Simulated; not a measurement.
# H4La8N4, PBE: a self-consistent calculation at fixed positions

Program: an electronic-structure code (development build), plane waves with its own PAW datasets. The cell is a known structure type with other elements put in, then strained and with its atoms displaced. It was generated, and needn't be a real material.

## Input

Lengths are in Å, energies in eV and positions fractional. Keys for the starting density, mixing and convergence are left out.

```yaml
crystal:
  lattice:
    - [-0.088423, 5.253248, 5.577296]
    - [5.244285, 0.01378, 5.475093]
    - [5.252027, 5.158786, 0.006038]
  atoms:
    - { symbol: H, position: [0.991524, 0.004615, 0.007268] }
    - { symbol: H, position: [0.535552, 0.979371, 0.973867] }
    - { symbol: H, position: [0.021506, 0.949947, 0.508419] }
    - { symbol: H, position: [0.021566, 0.510354, 0.023617] }
    - { symbol: La, position: [0.240356, 0.218336, 0.254491] }
    - { symbol: La, position: [0.262369, 0.727174, 0.756238] }
    - { symbol: La, position: [0.270596, 0.23974, 0.759254] }
    - { symbol: La, position: [0.701885, 0.240307, 0.787662] }
    - { symbol: La, position: [0.75016, 0.243908, 0.285881] }
    - { symbol: La, position: [0.743403, 0.731575, 0.762742] }
    - { symbol: La, position: [0.266607, 0.709492, 0.285444] }
    - { symbol: La, position: [0.703309, 0.75441, 0.272976] }
    - { symbol: "N", position: [0.50288, 0.512999, 0.485616] }
    - { symbol: "N", position: [0.978441, 0.502854, 0.523504] }
    - { symbol: "N", position: [0.473767, 0.516701, 0.985558] }
    - { symbol: "N", position: [0.540389, 0.978619, 0.472719] }
kpoints:
  mp_grid: { grid: [3, 3, 3], shift: [0.0, 0.5, 0.0] }
magnetization:
  spin_polarized: false
scf:
  occupations: { method: fermi_dirac }
  lower_state_search: "off"
hamiltonian:
  pseudopotentials: { kind: paw }
  xc: pbe
basis:
  ecutwfc: 420
```

## Result

- Free energy: -51611.8676 eV per cell, -3225.7417 eV per atom (its zero depends on the PAW datasets)
- Energy extrapolated to zero smearing: -51611.6849 eV per cell
- Valence electrons: 112
- k-points at the start of the run: 14
- Spin: not polarised

Electrons near each atom are the smooth valence density's integral over a sphere (radii in Å: H 0.66, La 1.40, N 1.02). The spheres may overlap, only waves up to 11 Å⁻¹ are summed, and the values aren't ionic charges.

| Atom | Electrons |
|---|---|
| H 1 | 0.61 |
| H 2 | 0.67 |
| H 3 | 0.64 |
| H 4 | 0.64 |
| La 5 | 8.28 |
| La 6 | 8.38 |
| La 7 | 8.28 |
| La 8 | 8.31 |
| La 9 | 8.29 |
| La 10 | 8.30 |
| La 11 | 8.37 |
| La 12 | 8.42 |
| N 13 | 4.84 |
| N 14 | 4.59 |
| N 15 | 4.72 |
| N 16 | 4.72 |

Long-wave Fourier components of the smooth valence density, as its integral over the cell times exp(-iG·r), in electrons:

| h k l | d, Å | Re | Im |
|---|---|---|---|
| 1 0 0 | 6.267 | -14.9 | 0.49 |
| 1 1 1 | 6.130 | 0.77 | 0.89 |
| 0 0 1 | 6.119 | -9.19 | 0.17 |
| 0 1 0 | 6.114 | -8.64 | 1.80 |
| 1 1 0 | 5.522 | 0.04 | 0.28 |
| 0 1 1 | 5.291 | 0.28 | -5.27 |
| 1 0 1 | 5.198 | 0.05 | -2.15 |
| 1 0 -1 | 3.854 | -0.30 | -1.40 |
| 2 1 1 | 3.823 | 1.28 | -1.09 |
| 1 2 1 | 3.787 | -0.77 | 4.65 |
| 0 1 -1 | 3.748 | 0.39 | -0.38 |
| 1 -1 0 | 3.736 | 0.36 | 3.91 |
| 1 1 2 | 3.680 | 0.69 | 5.74 |
| 2 1 0 | 3.338 | -6.11 | -3.39 |

This state isn't known to be the ground state.
